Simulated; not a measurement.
# Ni4O4Cl4, PBE +U: a self-consistent calculation at fixed positions

Program: an electronic-structure code (development build), plane waves with its own PAW datasets. The cell is a known structure type with other elements put in, at an estimated volume. It was generated, and needn't be a real material.

## Input

Lengths are in Å, energies in eV and positions fractional. Keys for the starting density, mixing and convergence are left out.

```yaml
crystal:
  lattice:
    - [3.7645604, 0.0, 3.31281327]
    - [0.0, 7.98086692, 0.0]
    - [3.7645604, 0.0, -3.31281327]
  atoms:
    - { symbol: Ni, position: [0.25, 0.097, 0.75] }
    - { symbol: Ni, position: [0.75, 0.097, 0.25] }
    - { symbol: Ni, position: [0.25, 0.903, 0.25] }
    - { symbol: Ni, position: [0.75, 0.903, 0.75] }
    - { symbol: O, position: [0.0, 0.917, 0.0] }
    - { symbol: O, position: [0.5, 0.917, 0.5] }
    - { symbol: O, position: [0.0, 0.083, 0.5] }
    - { symbol: O, position: [0.5, 0.083, 0.0] }
    - { symbol: Cl, position: [0.0, 0.305, 0.0] }
    - { symbol: Cl, position: [0.5, 0.305, 0.5] }
    - { symbol: Cl, position: [0.0, 0.695, 0.5] }
    - { symbol: Cl, position: [0.5, 0.695, 0.0] }
kpoints:
  mp_grid: { grid: [4, 3, 4], shift: [0.5, 0.5, 0.5] }
magnetization:
  spin_polarized: true
scf:
  occupations: { method: fermi_dirac }
hamiltonian:
  pseudopotentials: { kind: paw }
  xc: pbe
  hubbard:
    projectors: all-electron-ortho-atomic
    sites: [{ species: Ni, l: d, u_eff: 5.48 }]
basis:
  ecutwfc: 420
```

## Result

- Free energy: -29935.0332 eV per cell, -2494.5861 eV per atom (its zero depends on the PAW datasets)
- Energy extrapolated to zero smearing: -29934.8952 eV per cell
- Valence electrons: 124
- k-points at the start of the run: 12
- Spin: collinear
- Total spin moment of the cell: about 4.0 μB

Electrons near each atom are the smooth valence density's integral over a sphere (radii in Å: Ni 1.38, O 0.95, Cl 1.28). The spheres may overlap, only waves up to 11 Å⁻¹ are summed, and the values aren't ionic charges. The spin moments are the program's own, from other spheres that don't overlap.

| Atom | Electrons | Spin moment, μB |
|---|---|---|
| Ni 1 | 17.86 | 1.33 |
| Ni 2 | 17.86 | 1.33 |
| Ni 3 | 17.86 | 1.33 |
| Ni 4 | 17.86 | 1.33 |
| O 5 | 5.61 | -0.25 |
| O 6 | 5.61 | -0.25 |
| O 7 | 5.61 | -0.25 |
| O 8 | 5.61 | -0.25 |
| Cl 9 | 6.15 | -0.10 |
| Cl 10 | 6.15 | -0.10 |
| Cl 11 | 6.15 | -0.10 |
| Cl 12 | 6.15 | -0.10 |

Long-wave Fourier components of the smooth valence density, as its integral over the cell times exp(-iG·r), in electrons:

| h k l | d, Å | Re | Im |
|---|---|---|---|
| 0 1 0 | 7.981 | 67.2 | 0.00 |
| 0 2 0 | 3.990 | 16.1 | 0.00 |
| 1 1 1 | 3.405 | 0.00 | -38.0 |
| 1 -1 1 | 3.405 | 0.00 | 38.0 |
| 1 1 -1 | 3.060 | 0.00 | 26.3 |
| 1 -1 -1 | 3.060 | 0.00 | -26.3 |
| 1 2 1 | 2.738 | 0.00 | -26.5 |
| 1 -2 1 | 2.738 | 0.00 | 26.5 |
| 0 3 0 | 2.660 | -3.02 | 0.00 |
| 1 2 -1 | 2.549 | 0.00 | 66.4 |
| 1 -2 -1 | 2.549 | 0.00 | -66.4 |
| 0 0 2 | 2.487 | -23.3 | 0.00 |
| 2 0 0 | 2.487 | -23.3 | 0.00 |
| 0 1 2 | 2.374 | -29.1 | 0.00 |

This state isn't known to be the ground state.
